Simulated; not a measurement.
# Pr2V2Ge2, r2SCAN: a self-consistent calculation at fixed positions

Program: an electronic-structure code (development build), plane waves with its own PAW datasets. The cell is a known structure type with other elements put in, at an estimated volume. It was generated, and needn't be a real material.

## Input

Lengths are in Å, energies in eV and positions fractional. Keys for the starting density, mixing and convergence are left out.

```yaml
crystal:
  lattice:
    - [0.0, 4.22288544, 0.0]
    - [4.22288544, 0.0, 0.0]
    - [2.11144322, 2.11144322, -7.26798184]
  atoms:
    - { symbol: Pr, position: [0.5829, 0.5829, 0.8342] }
    - { symbol: Pr, position: [0.3329, 0.8329, 0.3342] }
    - { symbol: V, position: [0.1686, 0.1686, 0.6628] }
    - { symbol: V, position: [0.9186, 0.4186, 0.1628] }
    - { symbol: Ge, position: [0.0, 0.0, 0.0] }
    - { symbol: Ge, position: [0.75, 0.25, 0.5] }
kpoints:
  mp_grid: { grid: [5, 5, 3], shift: [0.0, 0.0, 0.0] }
magnetization:
  spin_polarized: false
scf:
  occupations: { method: fermi_dirac }
  lower_state_search: standard
hamiltonian:
  pseudopotentials: { kind: paw }
  xc: r2scan
basis:
  ecutwfc: 500
```

## Result

- Free energy: -28335.8651 eV per cell, -4722.6442 eV per atom (its zero depends on the PAW datasets)
- Energy extrapolated to zero smearing: -28335.5189 eV per cell
- Valence electrons: 80
- k-points at the start of the run: 24
- Spin: not polarised

Electrons near each atom are the smooth valence density's integral over a sphere (radii in Å: Pr 1.40, V 1.40, Ge 1.40). The spheres may overlap, only waves up to 11 Å⁻¹ are summed, and the values aren't ionic charges.

| Atom | Electrons |
|---|---|
| Pr 1 | 10.39 |
| Pr 2 | 10.39 |
| V 3 | 12.23 |
| V 4 | 12.23 |
| Ge 5 | 13.38 |
| Ge 6 | 13.38 |

Long-wave Fourier components of the smooth valence density, as its integral over the cell times exp(-iG·r), in electrons:

| h k l | d, Å | Re | Im |
|---|---|---|---|
| 0 1 0 | 4.055 | 4.49 | -14.1 |
| 0 1 1 | 4.055 | 4.49 | 14.1 |
| 1 0 0 | 4.055 | 14.1 | 4.49 |
| 1 0 1 | 4.055 | 14.1 | -4.49 |
| 0 0 2 | 3.634 | 5.96 | -4.58 |
| 0 1 2 | 3.183 | -4.97 | -7.64 |
| 0 1 -1 | 3.183 | -4.98 | 7.64 |
| 1 0 2 | 3.183 | 7.64 | -4.97 |
| 1 0 -1 | 3.183 | 7.64 | 4.98 |
| 1 -1 0 | 2.986 | 0.00 | -0.02 |
| 1 1 0 | 2.762 | 15.4 | -21.6 |
| 1 1 2 | 2.762 | 15.4 | 21.6 |
| 1 -1 1 | 2.762 | 15.4 | 21.6 |
| 1 -1 -1 | 2.762 | 15.4 | -21.6 |

This state isn't known to be the ground state.
